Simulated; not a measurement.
# Ce2Rb2Te3, r2SCAN: a self-consistent calculation at fixed positions

Program: an electronic-structure code (development build), plane waves with its own PAW datasets. The cell is a crystal's, with a point defect. It was generated, and needn't be a real material.

## Input

Lengths are in Å, energies in eV and positions fractional. Keys for the starting density, mixing and convergence are left out.

```yaml
crystal:
  lattice:
    - [6.893393, 3.84863, -0.066422]
    - [-2.459585, 4.128854, 0.026005]
    - [-2.462592, 1.429064, 8.740871]
  atoms:
    - { symbol: Ce, position: [0.995795, 0.931874, 0.003807] }
    - { symbol: Ce, position: [0.53562, 0.47631, 0.026699] }
    - { symbol: Rb, position: [0.220762, 0.25745, 0.478728] }
    - { symbol: Rb, position: [0.705457, 0.822911, 0.477052] }
    - { symbol: Te, position: [0.136846, 0.628964, 0.757496] }
    - { symbol: Te, position: [0.366969, 0.901199, 0.23017] }
    - { symbol: Te, position: [0.841918, 0.403927, 0.218406] }
kpoints:
  mp_grid: { grid: [3, 4, 2], shift: [0.0, 0.5, 0.5] }
magnetization:
  spin_polarized: false
scf:
  occupations: { method: fermi_dirac, width: 0.0978 }
  lower_state_search: standard
hamiltonian:
  pseudopotentials: { kind: paw }
  xc: r2scan
basis:
  ecutwfc: 500
```

## Result

- Free energy: -40726.4360 eV per cell, -5818.0623 eV per atom (its zero depends on the PAW datasets)
- Energy extrapolated to zero smearing: -40726.1109 eV per cell
- Valence electrons: 90
- k-points at the start of the run: 12
- Spin: not polarised

Electrons near each atom are the smooth valence density's integral over a sphere (radii in Å: Ce 1.40, Rb 1.40, Te 1.40). The spheres may overlap, only waves up to 11 Å⁻¹ are summed, and the values aren't ionic charges.

| Atom | Electrons |
|---|---|
| Ce 1 | 9.19 |
| Ce 2 | 9.28 |
| Rb 3 | 7.48 |
| Rb 4 | 7.48 |
| Te 5 | 14.12 |
| Te 6 | 14.21 |
| Te 7 | 14.34 |

Long-wave Fourier components of the smooth valence density, as its integral over the cell times exp(-iG·r), in electrons:

| h k l | d, Å | Re | Im |
|---|---|---|---|
| 0 0 1 | 8.716 | 10.5 | -18.7 |
| 1 0 0 | 7.784 | 7.30 | -7.43 |
| 1 0 -1 | 6.349 | -10.6 | -9.37 |
| 1 0 1 | 5.382 | 13.2 | 14.8 |
| 0 1 1 | 4.644 | -13.1 | -5.34 |
| 0 1 0 | 4.619 | -6.90 | 10.8 |
| 0 0 2 | 4.358 | -10.1 | -6.05 |
| 1 -1 -1 | 4.115 | 5.90 | -19.2 |
| 1 0 -2 | 4.101 | -8.85 | 7.98 |
| 1 1 0 | 4.005 | 1.53 | -8.96 |
| 1 -1 0 | 3.940 | -12.2 | -6.31 |
| 2 0 0 | 3.892 | -5.27 | 3.12 |
| 1 1 1 | 3.872 | -11.3 | 1.44 |
| 2 0 -1 | 3.794 | -11.4 | 1.03 |

This state isn't known to be the ground state.
